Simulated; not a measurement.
# Br3NLi6, r2SCAN: a self-consistent calculation at fixed positions

Program: an electronic-structure code (development build), plane waves with its own PAW datasets. The cell is strained, with displaced atoms. It was generated, and needn't be a real material.

## Input

Lengths are in Å, energies in eV and positions fractional. Keys for the starting density, mixing and convergence are left out.

```yaml
crystal:
  lattice:
    - [-0.064775, 4.484895, 4.399877]
    - [4.530381, -0.111944, 4.447046]
    - [4.489224, 4.490907, -0.070787]
  atoms:
    - { symbol: Br, position: [0.998365, 0.993231, 0.000383] }
    - { symbol: Br, position: [0.727767, 0.754457, 0.765544] }
    - { symbol: Br, position: [0.259967, 0.246923, 0.231186] }
    - { symbol: "N", position: [0.500141, 0.503638, 0.48836] }
    - { symbol: Li, position: [0.309736, 0.68677, 0.318665] }
    - { symbol: Li, position: [0.297953, 0.690598, 0.691012] }
    - { symbol: Li, position: [0.692471, 0.298019, 0.693882] }
    - { symbol: Li, position: [0.67831, 0.302447, 0.334121] }
    - { symbol: Li, position: [0.326542, 0.298894, 0.691485] }
    - { symbol: Li, position: [0.692628, 0.676313, 0.318823] }
kpoints:
  mp_grid: { grid: [4, 4, 4], shift: [0.0, 0.5, 0.0] }
magnetization:
  spin_polarized: false
scf:
  occupations: { method: gaussian, width: 0.0153 }
  lower_state_search: "off"
hamiltonian:
  pseudopotentials: { kind: paw }
  xc: r2scan
basis:
  ecutwfc: 500
```

## Result

- Free energy: -10004.1662 eV per cell, -1000.4166 eV per atom (its zero depends on the PAW datasets)
- Energy extrapolated to zero smearing: -10004.1662 eV per cell
- Valence electrons: 44
- k-points at the start of the run: 32
- Spin: not polarised

Electrons near each atom are the smooth valence density's integral over a sphere (radii in Å: Br 1.40, N 1.02, Li 1.40). The spheres may overlap, only waves up to 11 Å⁻¹ are summed, and the values aren't ionic charges.

| Atom | Electrons |
|---|---|
| Br 1 | 6.13 |
| Br 2 | 6.08 |
| Br 3 | 6.08 |
| N 4 | 5.21 |
| Li 5 | 3.66 |
| Li 6 | 3.25 |
| Li 7 | 3.17 |
| Li 8 | 3.74 |
| Li 9 | 3.51 |
| Li 10 | 3.71 |

Long-wave Fourier components of the smooth valence density, as its integral over the cell times exp(-iG·r), in electrons:

| h k l | d, Å | Re | Im |
|---|---|---|---|
| 0 1 0 | 5.289 | -4.36 | 0.10 |
| 0 0 1 | 5.227 | -4.09 | -0.09 |
| 1 0 0 | 5.215 | -6.06 | 0.02 |
| 1 1 1 | 5.118 | -5.62 | 0.00 |
| 1 0 1 | 4.542 | 5.58 | -0.37 |
| 0 1 1 | 4.541 | 5.80 | 0.80 |
| 1 1 0 | 4.458 | 5.75 | 0.36 |
| 1 -1 0 | 3.250 | 12.2 | -0.24 |
| 0 1 -1 | 3.224 | 12.3 | -0.50 |
| 1 0 -1 | 3.190 | 12.3 | -0.28 |
| 1 1 2 | 3.174 | 12.3 | 1.08 |
| 1 2 1 | 3.172 | 12.1 | 0.59 |
| 2 1 1 | 3.140 | 12.0 | 1.45 |
| 1 -1 1 | 2.771 | -0.23 | -0.48 |

This state isn't known to be the ground state.
